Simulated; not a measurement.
# Si7C8, r2SCAN: a self-consistent calculation at fixed positions

Program: an electronic-structure code (development build), plane waves with its own PAW datasets. The cell is a crystal's, with a point defect. It was generated, and needn't be a real material.

## Input

Lengths are in Å, energies in eV and positions fractional. Keys for the starting density, mixing and convergence are left out.

```yaml
crystal:
  lattice:
    - [0.0, 4.34240163, 4.34240163]
    - [4.34240163, 0.0, 4.34240163]
    - [4.34240163, 4.34240163, 0.0]
  atoms:
    - { symbol: Si, position: [0.0, 0.0, 0.5] }
    - { symbol: Si, position: [0.0, 0.5, 0.0] }
    - { symbol: Si, position: [0.0, 0.5, 0.5] }
    - { symbol: Si, position: [0.5, 0.0, 0.0] }
    - { symbol: Si, position: [0.5, 0.0, 0.5] }
    - { symbol: Si, position: [0.5, 0.5, 0.0] }
    - { symbol: Si, position: [0.5, 0.5, 0.5] }
    - { symbol: C, position: [0.124658594, 0.124658594, 0.124658594], spin: 0.5 }
    - { symbol: C, position: [0.124658594, 0.124658594, 0.626024217], spin: 0.5 }
    - { symbol: C, position: [0.124658594, 0.626024217, 0.124658594], spin: 0.5 }
    - { symbol: C, position: [0.125, 0.625, 0.625] }
    - { symbol: C, position: [0.626024217, 0.124658594, 0.124658594], spin: 0.5 }
    - { symbol: C, position: [0.625, 0.125, 0.625] }
    - { symbol: C, position: [0.625, 0.625, 0.125] }
    - { symbol: C, position: [0.625, 0.625, 0.625] }
kpoints:
  mp_grid: { grid: [4, 4, 4], shift: [0.0, 0.0, 0.0] }
magnetization:
  spin_polarized: true
scf:
  occupations: { method: fermi_dirac, width: 0.0109 }
hamiltonian:
  pseudopotentials: { kind: paw }
  xc: r2scan
basis:
  ecutwfc: 500
```

## Result

- Free energy: -6483.6884 eV per cell, -432.2459 eV per atom (its zero depends on the PAW datasets)
- Energy extrapolated to zero smearing: -6483.6880 eV per cell
- Valence electrons: 60
- k-points at the start of the run: 8
- Spin: collinear, with every site's spin moment under 0.01 μB

Electrons near each atom are the smooth valence density's integral over a sphere (radii in Å: Si 1.40, C 1.06). The spheres may overlap, only waves up to 11 Å⁻¹ are summed, and the values aren't ionic charges.

| Atom | Electrons |
|---|---|
| Si 1 | 4.54 |
| Si 2 | 4.54 |
| Si 3 | 4.54 |
| Si 4 | 4.54 |
| Si 5 | 4.54 |
| Si 6 | 4.54 |
| Si 7 | 4.57 |
| C 8 | 3.92 |
| C 9 | 3.92 |
| C 10 | 3.92 |
| C 11 | 4.30 |
| C 12 | 3.92 |
| C 13 | 4.30 |
| C 14 | 4.30 |
| C 15 | 4.30 |

Long-wave Fourier components of the smooth valence density, as its integral over the cell times exp(-iG·r), in electrons:

| h k l | d, Å | Re | Im |
|---|---|---|---|
| 0 0 1 | 5.014 | -2.50 | 0.13 |
| 0 1 0 | 5.014 | -2.50 | 0.13 |
| 1 0 0 | 5.014 | -2.50 | 0.13 |
| 1 1 1 | 5.014 | -2.50 | -0.13 |
| 0 1 1 | 4.342 | -2.02 | 0.00 |
| 1 0 1 | 4.342 | -2.02 | 0.00 |
| 1 1 0 | 4.342 | -2.02 | 0.00 |
| 0 1 -1 | 3.071 | -1.14 | 0.00 |
| 1 0 -1 | 3.071 | -1.14 | 0.00 |
| 1 1 2 | 3.071 | -1.14 | 0.00 |
| 1 2 1 | 3.071 | -1.14 | 0.00 |
| 1 -1 0 | 3.071 | -1.14 | 0.00 |
| 2 1 1 | 3.071 | -1.14 | 0.00 |
| 0 1 2 | 2.619 | -0.52 | 0.17 |

This state isn't known to be the ground state.
